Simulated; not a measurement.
# YbC, PBE: a self-consistent calculation at fixed positions

Program: an electronic-structure code (development build), plane waves with its own PAW datasets. The cell is a known structure type with other elements put in, then strained and with its atoms displaced. It was generated, and needn't be a real material.

## Input

Lengths are in Å, energies in eV and positions fractional. Keys for the starting density, mixing and convergence are left out.

```yaml
crystal:
  lattice:
    - [-0.121389, 2.460655, 2.406202]
    - [2.506731, -0.094371, 2.379184]
    - [2.470537, 2.397443, -0.058177]
  atoms:
    - { symbol: Yb, position: [0.04754, 0.92637, 0.998718] }
    - { symbol: C, position: [0.505343, 0.480612, 0.541551] }
kpoints:
  mp_grid: { grid: [6, 6, 6], shift: [0.5, 0.5, 0.5] }
magnetization:
  spin_polarized: false
scf:
  occupations: { method: fermi_dirac }
  lower_state_search: "off"
hamiltonian:
  pseudopotentials: { kind: paw }
  xc: pbe
basis:
  ecutwfc: 420
```

## Result

- Free energy: -14045.1071 eV per cell, -7022.5535 eV per atom (its zero depends on the PAW datasets)
- Energy extrapolated to zero smearing: -14045.0452 eV per cell
- Valence electrons: 28
- k-points at the start of the run: 108
- Spin: not polarised

Electrons near each atom are the smooth valence density's integral over a sphere (radii in Å: Yb 1.40, C 1.06). The spheres may overlap, only waves up to 11 Å⁻¹ are summed, and the values aren't ionic charges.

| Atom | Electrons |
|---|---|
| Yb 1 | 22.21 |
| C 2 | 3.59 |

Long-wave Fourier components of the smooth valence density, as its integral over the cell times exp(-iG·r), in electrons:

| h k l | d, Å | Re | Im |
|---|---|---|---|
| 1 0 0 | 2.942 | 13.1 | -4.70 |
| 0 1 0 | 2.901 | 12.1 | 6.90 |
| 0 0 1 | 2.849 | 13.7 | 0.72 |
| 1 1 1 | 2.761 | 13.2 | 3.05 |
| 0 1 1 | 2.544 | 15.0 | 6.33 |
| 1 0 1 | 2.472 | 15.5 | -4.63 |
| 1 1 0 | 2.421 | 15.6 | 2.45 |
| 1 -1 0 | 1.832 | 8.55 | -7.46 |
| 1 0 -1 | 1.785 | 10.6 | -2.92 |
| 0 1 -1 | 1.742 | 9.63 | 4.64 |
| 1 2 1 | 1.724 | 8.64 | 5.77 |
| 1 1 2 | 1.720 | 10.3 | 1.44 |
| 2 1 1 | 1.717 | 10.4 | -1.38 |
| 1 -1 -1 | 1.564 | 5.65 | -6.00 |

This state isn't known to be the ground state.
